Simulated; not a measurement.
# Pd2Rh2, PBE +U with spin-orbit coupling: a self-consistent calculation at fixed positions

Program: an electronic-structure code (development build), plane waves with its own PAW datasets. The cell is a known structure type with other elements put in, at an estimated volume. It was generated, and needn't be a real material.

## Input

Lengths are in Å, energies in eV and positions fractional. Keys for the starting density, mixing and convergence are left out.

```yaml
crystal:
  lattice:
    - [2.98902307, 0.0, 0.0]
    - [-0.66811162, 4.79151593, 0.0]
    - [0.0, 0.0, 4.25617239]
  atoms:
    - { symbol: Pd, position: [0.5887, 0.2816, 0.25], spin: 1, spin_axis: [0.0, 0.0, 1.0] }
    - { symbol: Pd, position: [0.4113, 0.7184, 0.75], spin: 1, spin_axis: [0.0, 0.0, 1.0] }
    - { symbol: Rh, position: [0.0387, 0.1748, 0.75], spin: 1, spin_axis: [0.0, 0.0, 1.0] }
    - { symbol: Rh, position: [0.9613, 0.8252, 0.25], spin: 1, spin_axis: [0.0, 0.0, 1.0] }
kpoints:
  mp_grid: { grid: [6, 4, 4], shift: [0.0, 0.5, 0.0] }
magnetization:
  noncollinear: true
  spin_orbit: true
scf:
  occupations: { method: fermi_dirac }
hamiltonian:
  pseudopotentials: { kind: paw_fr }
  xc: pbe
  hubbard:
    projectors: all-electron-ortho-atomic
    sites: [{ species: Pd, l: d, u_eff: 0.57 }]
basis:
  ecutwfc: 420
```

## Result

- Free energy: -26757.6996 eV per cell, -6689.4249 eV per atom (its zero depends on the PAW datasets)
- Energy extrapolated to zero smearing: -26757.5809 eV per cell
- Valence electrons: 70
- k-points at the start of the run: 36
- Spin: spinor wavefunctions, with every site's spin moment under 0.01 μB

Electrons near each atom are the smooth valence density's integral over a sphere (radii in Å: Pd 1.40, Rh 1.40). The spheres may overlap, only waves up to 11 Å⁻¹ are summed, and the values aren't ionic charges.

| Atom | Electrons |
|---|---|
| Pd 1 | 17.39 |
| Pd 2 | 17.39 |
| Rh 3 | 16.25 |
| Rh 4 | 16.25 |

Eigenvalues of the Hubbard occupation matrices (spin and orbital together):

- Pd 1 4d: 0.87 0.87 0.88 0.88 0.92 0.92 0.97 0.97 0.97 0.97
- Pd 2 4d: 0.87 0.87 0.88 0.88 0.92 0.92 0.97 0.97 0.97 0.97

Long-wave Fourier components of the smooth valence density, as its integral over the cell times exp(-iG·r), in electrons:

| h k l | d, Å | Re | Im |
|---|---|---|---|
| 0 1 0 | 4.792 | 6.81 | 0.00 |
| 0 1 1 | 3.182 | -3.92 | 0.00 |
| 0 1 -1 | 3.182 | 3.92 | 0.00 |
| 1 0 0 | 2.960 | 0.94 | 0.00 |
| 1 -1 0 | 2.690 | 5.20 | 0.00 |
| 1 0 1 | 2.430 | 14.2 | 0.00 |
| 1 0 -1 | 2.430 | -14.2 | 0.00 |
| 0 2 0 | 2.396 | -27.2 | 0.00 |
| 1 1 0 | 2.376 | 16.6 | 0.00 |
| 1 -1 1 | 2.274 | -28.4 | 0.00 |
| 1 -1 -1 | 2.274 | 28.4 | 0.00 |
| 0 0 2 | 2.128 | -30.7 | 0.00 |
| 0 2 1 | 2.088 | 17.6 | 0.00 |
| 0 2 -1 | 2.088 | -17.6 | 0.00 |

This state isn't known to be the ground state.
